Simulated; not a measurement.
# NdO6C3H3, PBE: a self-consistent calculation at fixed positions

Program: an electronic-structure code (development build), plane waves with its own PAW datasets. The cell is strained, with displaced atoms. It was generated, and needn't be a real material.

## Input

Lengths are in Å, energies in eV and positions fractional. Keys for the starting density, mixing and convergence are left out.

```yaml
crystal:
  lattice:
    - [5.493702, 3.155535, 1.338496]
    - [-5.387786, 2.933608, 1.425341]
    - [-0.139236, -6.184674, 1.597549]
  atoms:
    - { symbol: Nd, position: [0.809573, 0.8105, 0.811748] }
    - { symbol: O, position: [0.202021, 0.199938, 0.448256] }
    - { symbol: O, position: [0.464355, 0.210255, 0.207217] }
    - { symbol: O, position: [0.217107, 0.462347, 0.223191] }
    - { symbol: O, position: [0.910281, 0.514995, 0.911831] }
    - { symbol: O, position: [0.927809, 0.924981, 0.530591] }
    - { symbol: O, position: [0.504208, 0.911551, 0.908579] }
    - { symbol: C, position: [0.170458, 0.636587, 0.174844] }
    - { symbol: C, position: [0.182655, 0.181596, 0.648175] }
    - { symbol: C, position: [0.635542, 0.173851, 0.16939] }
    - { symbol: H, position: [0.414989, 0.930157, 0.417987] }
    - { symbol: H, position: [0.420457, 0.425103, 0.929759] }
    - { symbol: H, position: [0.927894, 0.407201, 0.409771] }
kpoints:
  mp_grid: { grid: [5, 5, 5], shift: [0.5, 0.0, 0.0] }
magnetization:
  spin_polarized: false
scf:
  occupations: { method: fermi_dirac }
  lower_state_search: "off"
hamiltonian:
  pseudopotentials: { kind: paw }
  xc: pbe
basis:
  ecutwfc: 420
```

## Result

- Free energy: -11536.8747 eV per cell, -887.4519 eV per atom (its zero depends on the PAW datasets)
- Energy extrapolated to zero smearing: -11536.5525 eV per cell
- Valence electrons: 65
- k-points at the start of the run: 63
- Spin: not polarised

Electrons near each atom are the smooth valence density's integral over a sphere (radii in Å: Nd 1.40, O 0.95, C 1.06, H 0.66). The spheres may overlap, only waves up to 11 Å⁻¹ are summed, and the values aren't ionic charges.

| Atom | Electrons |
|---|---|
| Nd 1 | 11.30 |
| O 2 | 5.79 |
| O 3 | 5.84 |
| O 4 | 5.80 |
| O 5 | 5.90 |
| O 6 | 6.00 |
| O 7 | 5.89 |
| C 8 | 5.02 |
| C 9 | 5.26 |
| C 10 | 5.14 |
| H 11 | 0.78 |
| H 12 | 0.80 |
| H 13 | 0.80 |

Long-wave Fourier components of the smooth valence density, as the integral over the cell of the density times exp(-iG·r), in electrons:

| h k l | d, Å | Re | Im |
|---|---|---|---|
| 1 0 -1 | 5.445 | 8.61 | 0.40 |
| 1 -1 0 | 5.437 | 8.75 | -0.51 |
| 0 1 -1 | 5.259 | 9.32 | -0.29 |
| 0 0 1 | 4.010 | 4.52 | -0.27 |
| 0 1 0 | 3.923 | 4.80 | -0.82 |
| 1 0 0 | 3.911 | 4.42 | -1.19 |
| 1 -1 -1 | 3.275 | -14.4 | -9.37 |
| 1 -1 1 | 3.180 | -13.9 | 7.88 |
| 2 -1 -1 | 3.179 | -6.19 | 1.29 |
| 1 1 -1 | 3.098 | -14.5 | 8.37 |
| 1 1 -2 | 3.072 | -6.73 | -0.58 |
| 1 -2 1 | 3.068 | -6.96 | -0.58 |
| 1 0 -2 | 2.812 | 11.4 | -0.38 |
| 0 1 -2 | 2.755 | 12.3 | 0.31 |

This state isn't known to be the ground state. Spin polarisation was switched off, and a magnetic state may lie much lower.
